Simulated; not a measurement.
# Mg4Pt2Si2, LDA with spin-orbit coupling: a self-consistent calculation at fixed positions

Program: an electronic-structure code (development build), plane waves with its own PAW datasets. The cell is strained, with displaced atoms. It was generated, and needn't be a real material.

## Input

Lengths are in Å, energies in eV and positions fractional. Keys for the starting density, mixing and convergence are left out.

```yaml
crystal:
  lattice:
    - [2.162111, 3.610173, 0.082866]
    - [-2.225686, 3.646878, 0.025416]
    - [0.115358, 0.125533, 8.608993]
  atoms:
    - { symbol: Mg, position: [0.315683, 0.332698, 0.583477] }
    - { symbol: Mg, position: [0.596646, 0.71675, 0.116999] }
    - { symbol: Mg, position: [0.41046, 0.31556, 0.947501] }
    - { symbol: Mg, position: [0.594756, 0.752975, 0.426104] }
    - { symbol: Pt, position: [0.37983, 0.268226, 0.226138] }
    - { symbol: Pt, position: [0.616996, 0.731062, 0.76197] }
    - { symbol: Si, position: [0.918144, 0.058339, 0.231927] }
    - { symbol: Si, position: [0.037022, 0.030737, 0.735717] }
kpoints:
  mp_grid: { grid: [5, 5, 2], shift: [0.0, 0.0, 0.0] }
magnetization:
  noncollinear: true
  spin_orbit: true
scf:
  occupations: { method: gaussian, width: 0.0847 }
hamiltonian:
  pseudopotentials: { kind: paw_fr }
  xc: lda
basis:
  ecutwfc: 420
```

## Result

- Free energy: -33382.0031 eV per cell, -4172.7504 eV per atom (its zero depends on the PAW datasets)
- Energy extrapolated to zero smearing: -33381.9973 eV per cell
- Valence electrons: 84
- k-points at the start of the run: 26
- Spin: spinor wavefunctions, with every site's spin moment under 0.01 μB

Electrons near each atom are the smooth valence density's integral over a sphere (radii in Å: Mg 1.40, Pt 1.40, Si 1.40). The spheres may overlap, only waves up to 11 Å⁻¹ are summed, and the values aren't ionic charges.

| Atom | Electrons |
|---|---|
| Mg 1 | 9.14 |
| Mg 2 | 9.60 |
| Mg 3 | 9.27 |
| Mg 4 | 9.11 |
| Pt 5 | 17.62 |
| Pt 6 | 17.22 |
| Si 7 | 4.22 |
| Si 8 | 3.66 |

Long-wave Fourier components of the smooth valence density, as the integral over the cell of the density times exp(-iG·r), in electrons:

| h k l | d, Å | Re | Im |
|---|---|---|---|
| 0 0 1 | 8.604 | 3.23 | -2.61 |
| 0 0 2 | 4.302 | -15.2 | -6.63 |
| 0 1 0 | 3.783 | -7.95 | 0.51 |
| 1 0 0 | 3.724 | -38.3 | -2.21 |
| 1 1 0 | 3.627 | -24.9 | -0.24 |
| 0 1 -1 | 3.473 | 9.39 | -1.18 |
| 1 0 1 | 3.466 | -10.4 | 4.40 |
| 0 1 1 | 3.453 | -11.8 | -4.95 |
| 1 1 1 | 3.378 | 10.4 | 4.28 |
| 1 0 -1 | 3.371 | 1.14 | -2.24 |
| 1 1 -1 | 3.307 | -4.26 | 1.59 |
| 1 0 2 | 2.870 | -2.27 | -3.04 |
| 0 0 3 | 2.868 | -8.46 | -0.41 |
| 0 1 -2 | 2.852 | 1.42 | -5.67 |

This state isn't known to be the ground state.
